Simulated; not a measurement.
# Gd3In2Cl2O5, a composed functional: a self-consistent calculation at fixed positions

Program: an electronic-structure code (development build), plane waves with its own PAW datasets. The cell is a known structure type with other elements put in, at an estimated volume. It was generated, and needn't be a real material.

## Input

Lengths are in Å, energies in eV and positions fractional. Keys for the starting density, mixing and convergence are left out.

```yaml
crystal:
  lattice:
    - [0.0, 4.051233, 0.0]
    - [4.051233, 0.0, 0.0]
    - [2.025617, 2.025617, -11.921102]
  atoms:
    - { symbol: Gd, position: [0.5, 0.5, 0.0] }
    - { symbol: Gd, position: [0.3386, 0.3386, 0.3228] }
    - { symbol: Gd, position: [0.6614, 0.6614, 0.6772] }
    - { symbol: In, position: [0.0822, 0.0822, 0.8356] }
    - { symbol: In, position: [0.9178, 0.9178, 0.1644] }
    - { symbol: Cl, position: [0.2053, 0.2053, 0.5894] }
    - { symbol: Cl, position: [0.7947, 0.7947, 0.4106] }
    - { symbol: O, position: [0.594, 0.094, 0.812] }
    - { symbol: O, position: [0.094, 0.594, 0.812] }
    - { symbol: O, position: [0.406, 0.906, 0.188] }
    - { symbol: O, position: [0.906, 0.406, 0.188] }
    - { symbol: O, position: [0.0, 0.0, 0.0] }
kpoints:
  mp_grid: { grid: [5, 5, 2], shift: [0.5, 0.5, 0.0] }
magnetization:
  spin_polarized: false
scf:
  occupations: { method: cold, width: 0.2075 }
  lower_state_search: "off"
hamiltonian:
  pseudopotentials: { kind: paw }
  xc:
    exchange: { pbe: { weight: 1.0, kappa: 0.587, mu: 0.1872 } }
    correlation: { pbe: { weight: 1.0, beta: 0.0433 } }
basis:
  ecutwfc: 420
```

## Result

- Free energy: -44027.2840 eV per cell, -3668.9403 eV per atom (its zero depends on the PAW datasets)
- Energy extrapolated to zero smearing: -44026.9588 eV per cell
- Valence electrons: 124
- k-points at the start of the run: 18
- Spin: not polarised

Electrons near each atom are the smooth valence density's integral over a sphere (radii in Å: Gd 1.40, In 1.40, Cl 1.28, O 0.95). The spheres may overlap, only waves up to 11 Å⁻¹ are summed, and the values aren't ionic charges.

| Atom | Electrons |
|---|---|
| Gd 1 | 15.78 |
| Gd 2 | 15.85 |
| Gd 3 | 15.85 |
| In 4 | 12.21 |
| In 5 | 12.21 |
| Cl 6 | 6.24 |
| Cl 7 | 6.24 |
| O 8 | 5.72 |
| O 9 | 5.72 |
| O 10 | 5.72 |
| O 11 | 5.72 |
| O 12 | 5.76 |

Long-wave Fourier components of the smooth valence density, as its integral over the cell times exp(-iG·r), in electrons:

| h k l | d, Å | Re | Im |
|---|---|---|---|
| 0 0 1 | 11.921 | 18.3 | 0.00 |
| 0 0 2 | 5.961 | -19.2 | 0.00 |
| 0 1 1 | 3.994 | -2.67 | 0.00 |
| 1 0 1 | 3.994 | -2.67 | 0.00 |
| 0 1 0 | 3.994 | -2.67 | 0.00 |
| 1 0 0 | 3.994 | -2.67 | 0.00 |
| 0 0 3 | 3.974 | 6.88 | 0.00 |
| 0 1 2 | 3.609 | 10.9 | 0.00 |
| 1 0 2 | 3.609 | 10.9 | 0.00 |
| 0 1 -1 | 3.609 | 10.9 | 0.00 |
| 1 0 -1 | 3.609 | 10.9 | 0.00 |
| 0 1 3 | 3.087 | -19.7 | 0.00 |
| 0 1 -2 | 3.087 | -19.7 | 0.00 |
| 1 0 3 | 3.087 | -19.7 | 0.00 |

This state isn't known to be the ground state.
